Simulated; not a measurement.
# Nd2Yb2, PBE: a self-consistent calculation at fixed positions

Program: an electronic-structure code (development build), plane waves with its own PAW datasets. The cell is a known structure type with other elements put in, at an estimated volume. It was generated, and needn't be a real material.

## Input

Lengths are in Å, energies in eV and positions fractional. Keys for the starting density, mixing and convergence are left out.

```yaml
crystal:
  lattice:
    - [0.0, 3.13388882, 3.13388882]
    - [6.26777763, 0.0, 6.26777763]
    - [3.13388882, 3.13388882, 0.0]
  atoms:
    - { symbol: Nd, position: [0.0, 0.0, 0.0] }
    - { symbol: Nd, position: [0.0, 0.5, 0.0] }
    - { symbol: Yb, position: [0.5, 0.25, 0.5] }
    - { symbol: Yb, position: [0.5, 0.75, 0.5] }
kpoints:
  mp_grid: { grid: [5, 3, 5], shift: [0.0, 0.0, 0.0] }
magnetization:
  spin_polarized: true
scf:
  occupations: { method: fermi_dirac }
hamiltonian:
  pseudopotentials: { kind: paw }
  xc: pbe
basis:
  ecutwfc: 420
```

## Result

- Free energy: -42249.7129 eV per cell, -10562.4282 eV per atom (its zero depends on the PAW datasets)
- Energy extrapolated to zero smearing: -42249.5142 eV per cell
- Valence electrons: 76
- k-points at the start of the run: 38 (the crystal's symmetry wasn't imposed)
- Spin: collinear
- Total spin moment of the cell: about 0.0 μB

Electrons near each atom are the smooth valence density's integral over a sphere (radii in Å: Nd 1.40, Yb 1.40). The spheres may overlap, only waves up to 11 Å⁻¹ are summed, and the values aren't ionic charges. The spin moments are the program's own, from other spheres that don't overlap.

| Atom | Electrons | Spin moment, μB |
|---|---|---|
| Nd 1 | 11.73 | -3.52 |
| Nd 2 | 11.73 | 3.52 |
| Yb 3 | 22.19 | 0.00 |
| Yb 4 | 22.19 | 0.00 |

Long-wave Fourier components of the smooth valence density, as its integral over the cell times exp(-iG·r), in electrons:

| h k l | d, Å | Re | Im |
|---|---|---|---|
| 0 0 1 | 3.619 | -20.1 | 0.00 |
| 1 0 0 | 3.619 | -20.1 | 0.00 |
| 1 2 1 | 3.619 | -20.1 | 0.00 |
| 0 2 0 | 3.619 | -20.1 | 0.00 |
| 1 0 1 | 3.134 | 47.2 | 0.00 |
| 1 2 0 | 3.134 | 47.2 | 0.00 |
| 0 2 1 | 3.134 | 47.2 | 0.00 |
| 1 0 -1 | 2.216 | 34.7 | 0.00 |
| 2 2 1 | 2.216 | 34.7 | 0.00 |
| 1 2 2 | 2.216 | 34.7 | 0.00 |
| 0 2 -1 | 2.216 | 34.7 | 0.00 |
| 1 -2 0 | 2.216 | 34.7 | 0.00 |
| 1 4 1 | 2.216 | 34.7 | 0.00 |
| 2 2 2 | 1.890 | -16.8 | 0.00 |

This state isn't known to be the ground state. An open f shell has many self-consistent states, and a run often ends in a higher one.
